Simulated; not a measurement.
# TbSe, HSE06: a self-consistent calculation at fixed positions

Program: an electronic-structure code (development build), plane waves with its own PAW datasets. The cell matches entry 9008739 of the Crystallography Open Database, at 1.041 times its volume per atom.

## Input

Lengths are in Å, energies in eV and positions fractional. Keys for the starting density, mixing and convergence are left out.

```yaml
crystal:
  lattice:
    - [0.0, 2.909516, 2.909516]
    - [2.909516, 0.0, 2.909516]
    - [2.909516, 2.909516, 0.0]
  atoms:
    - { symbol: Tb, position: [0.0, 0.0, 0.0] }
    - { symbol: Se, position: [0.5, 0.5, 0.5] }
kpoints:
  mp_grid: { grid: [3, 3, 3], shift: [0, 0, 0] }
magnetization:
  spin_polarized: false
scf:
  occupations: { method: fermi_dirac }
hamiltonian:
  pseudopotentials: { kind: paw }
  xc: hse06
basis:
  ecutwfc: 420
```

## Result

The hybrid ran on the mesh above. Its free energy and density were then corrected to a 5×5×5 mesh, by adding the change that a PBE run showed between the two meshes.

- Free energy: -15413.0625 eV per cell, -7706.5313 eV per atom (its zero depends on the PAW datasets)
- Valence electrons: 35
- Spin: not polarised

Electrons near each atom are the smooth valence density's integral over a sphere (radii in Å: Tb 1.40, Se 1.40). The spheres may overlap, only waves up to 11 Å⁻¹ are summed, and the values aren't ionic charges.

| Atom | Electrons |
|---|---|
| Tb 1 | 16.75 |
| Se 2 | 15.19 |

Long-wave Fourier components of the smooth valence density, as its integral over the cell times exp(-iG·r), in electrons:

| h k l | d, Å | Re | Im |
|---|---|---|---|
| 0 1 0 | 3.360 | 0.83 | 0.00 |
| 1 0 0 | 3.360 | 0.84 | 0.00 |
| 0 0 1 | 3.360 | 0.84 | 0.00 |
| 1 1 1 | 3.360 | 0.84 | 0.00 |
| 0 1 1 | 2.909 | 22.0 | 0.00 |
| 1 0 1 | 2.909 | 22.0 | 0.00 |
| 1 1 0 | 2.909 | 22.0 | 0.00 |
| 0 1 -1 | 2.057 | 16.0 | 0.00 |
| 1 0 -1 | 2.057 | 16.0 | 0.00 |
| 1 1 2 | 2.057 | 16.0 | 0.00 |
| 1 2 1 | 2.057 | 16.0 | 0.00 |
| 1 -1 0 | 2.057 | 16.0 | 0.00 |
| 2 1 1 | 2.057 | 16.0 | 0.00 |
| 0 1 2 | 1.754 | -0.36 | 0.00 |

A later search on this cell and these settings reached a state 65 meV per atom lower, so the state above isn't the ground state.
